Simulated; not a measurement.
# S8In4Mn2, r2SCAN: a self-consistent calculation at fixed positions

Program: an electronic-structure code (development build), plane waves with its own PAW datasets. The cell is a crystal's, with a point defect. It was generated, and needn't be a real material.

## Input

Lengths are in Å, energies in eV and positions fractional. Keys for the starting density, mixing and convergence are left out.

```yaml
crystal:
  lattice:
    - [-0.026013, 5.404183, 5.462586]
    - [5.365924, -0.029318, 5.46589]
    - [5.337513, 5.379077, -0.000907]
  atoms:
    - { symbol: S, position: [0.626823, 0.617242, 0.623782] }
    - { symbol: In, position: [0.114276, 0.64572, 0.630672] }
    - { symbol: In, position: [0.63576, 0.633395, 0.107882] }
    - { symbol: In, position: [0.625508, 0.134522, 0.610666] }
    - { symbol: S, position: [0.387237, 0.370868, 0.393991] }
    - { symbol: In, position: [0.372696, 0.860466, 0.889103] }
    - { symbol: S, position: [0.373732, 0.360213, 0.854355] }
    - { symbol: S, position: [0.857231, 0.395157, 0.872401] }
    - { symbol: S, position: [0.854377, 0.364199, 0.397144] }
    - { symbol: S, position: [0.848508, 0.866583, 0.893562] }
    - { symbol: S, position: [0.402886, 0.841057, 0.37483] }
    - { symbol: S, position: [0.890649, 0.876102, 0.37859] }
    - { symbol: Mn, position: [0.01769, 0.00827, 0.9973] }
    - { symbol: Mn, position: [0.246709, 0.266583, 0.239801] }
kpoints:
  mp_grid: { grid: [3, 3, 3], shift: [0.5, 0.5, 0.5] }
magnetization:
  spin_polarized: false
scf:
  occupations: { method: fermi_dirac }
  lower_state_search: "off"
hamiltonian:
  pseudopotentials: { kind: paw }
  xc: r2scan
basis:
  ecutwfc: 500
```

## Result

- Free energy: -37499.3936 eV per cell, -2678.5281 eV per atom (its zero depends on the PAW datasets)
- Energy extrapolated to zero smearing: -37499.2255 eV per cell
- Valence electrons: 130
- k-points at the start of the run: 14
- Spin: not polarised

Electrons near each atom are the smooth valence density's integral over a sphere (radii in Å: S 1.32, In 1.40, Mn 1.40). The spheres may overlap, only waves up to 11 Å⁻¹ are summed, and the values aren't ionic charges.

| Atom | Electrons |
|---|---|
| S 1 | 5.03 |
| In 2 | 11.33 |
| In 3 | 11.55 |
| In 4 | 11.52 |
| S 5 | 5.33 |
| In 6 | 11.75 |
| S 7 | 5.28 |
| S 8 | 5.26 |
| S 9 | 5.27 |
| S 10 | 5.35 |
| S 11 | 5.23 |
| S 12 | 5.26 |
| Mn 13 | 14.41 |
| Mn 14 | 14.00 |

Long-wave Fourier components of the smooth valence density, as the integral over the cell of the density times exp(-iG·r), in electrons:

| h k l | d, Å | Re | Im |
|---|---|---|---|
| 0 1 0 | 6.272 | 4.63 | 3.62 |
| 1 0 0 | 6.267 | -2.71 | -5.20 |
| 0 0 1 | 6.228 | 7.50 | 3.15 |
| 1 1 1 | 6.227 | -5.14 | -14.6 |
| 1 1 0 | 5.465 | 1.53 | -1.03 |
| 1 0 1 | 5.406 | 0.30 | -2.45 |
| 0 1 1 | 5.364 | 0.08 | 12.4 |
| 0 1 -1 | 3.845 | 23.2 | 2.72 |
| 2 1 1 | 3.842 | 22.9 | -4.38 |
| 1 2 1 | 3.829 | 33.6 | -4.75 |
| 1 0 -1 | 3.827 | 12.5 | -2.58 |
| 1 -1 0 | 3.827 | 13.0 | -1.50 |
| 1 1 2 | 3.789 | 34.1 | -2.56 |
| 1 2 0 | 3.291 | 26.0 | 13.5 |

This state isn't known to be the ground state. Spin polarisation was switched off, and a magnetic state may lie much lower.
